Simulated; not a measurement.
# Hg2La2Cs2Se6, a composed functional: a self-consistent calculation at fixed positions

Program: an electronic-structure code (development build), plane waves with its own PAW datasets. The cell is strained, with displaced atoms. It was generated, and needn't be a real material.

## Input

Lengths are in Å, energies in eV and positions fractional. Keys for the starting density, mixing and convergence are left out.

```yaml
crystal:
  lattice:
    - [4.425896, -0.013472, -0.057129]
    - [2.237026, -7.69023, 0.02794]
    - [0.148077, 0.081949, -11.430515]
  atoms:
    - { symbol: Hg, position: [0.449558, 0.056062, 0.743402] }
    - { symbol: Hg, position: [0.554342, 0.924593, 0.239043] }
    - { symbol: La, position: [0.970569, 0.009186, 0.014546] }
    - { symbol: La, position: [0.990946, 0.987646, 0.516418] }
    - { symbol: Cs, position: [0.747483, 0.528071, 0.754312] }
    - { symbol: Cs, position: [0.297231, 0.484831, 0.242083] }
    - { symbol: Se, position: [0.375864, 0.22796, 0.94837] }
    - { symbol: Se, position: [0.669985, 0.748576, 0.433548] }
    - { symbol: Se, position: [0.632135, 0.747238, 0.057997] }
    - { symbol: Se, position: [0.345198, 0.236418, 0.534908] }
    - { symbol: Se, position: [0.068729, 0.889221, 0.757374] }
    - { symbol: Se, position: [0.931744, 0.106772, 0.239296] }
kpoints:
  mp_grid: { grid: [4, 3, 2], shift: [0.0, 0.0, 0.0] }
magnetization:
  spin_polarized: false
scf:
  occupations: { method: fermi_dirac, width: 0.0554 }
  lower_state_search: "off"
hamiltonian:
  pseudopotentials: { kind: paw }
  xc:
    exchange: { pbe: { weight: 1.0, kappa: 0.583, mu: 0.1863 } }
    correlation: lyp
basis:
  ecutwfc: 420
```

## Result

- Free energy: -83847.2971 eV per cell, -6987.2748 eV per atom (its zero depends on the PAW datasets)
- Energy extrapolated to zero smearing: -83847.2971 eV per cell
- Valence electrons: 176
- k-points at the start of the run: 14
- Spin: not polarised

Electrons near each atom are the smooth valence density's integral over a sphere (radii in Å: Hg 1.40, La 1.40, Cs 1.40, Se 1.40). The spheres may overlap, only waves up to 11 Å⁻¹ are summed, and the values aren't ionic charges.

| Atom | Electrons |
|---|---|
| Hg 1 | 18.70 |
| Hg 2 | 18.78 |
| La 3 | 8.31 |
| La 4 | 8.22 |
| Cs 5 | 6.66 |
| Cs 6 | 6.68 |
| Se 7 | 15.10 |
| Se 8 | 15.08 |
| Se 9 | 15.14 |
| Se 10 | 15.03 |
| Se 11 | 15.24 |
| Se 12 | 15.22 |

Long-wave Fourier components of the smooth valence density, as its integral over the cell times exp(-iG·r), in electrons:

| h k l | d, Å | Re | Im |
|---|---|---|---|
| 0 0 1 | 11.427 | 2.82 | -3.40 |
| 0 1 0 | 7.683 | 63.4 | 3.30 |
| 0 1 -1 | 6.419 | -11.1 | -1.63 |
| 0 1 1 | 6.333 | 14.6 | 2.20 |
| 0 0 2 | 5.713 | -15.0 | -4.12 |
| 0 1 -2 | 4.617 | -23.6 | -0.62 |
| 0 1 2 | 4.553 | -23.8 | -11.3 |
| 1 1 0 | 4.259 | -35.7 | -0.63 |
| 1 0 0 | 4.245 | -26.5 | 3.20 |
| 1 1 1 | 4.019 | -5.44 | -1.06 |
| 1 0 1 | 4.017 | 21.3 | 3.97 |
| 1 1 -1 | 3.964 | 13.1 | -1.69 |
| 1 0 -1 | 3.942 | -27.5 | -0.64 |
| 0 2 0 | 3.841 | -4.84 | -4.16 |

This state isn't known to be the ground state.
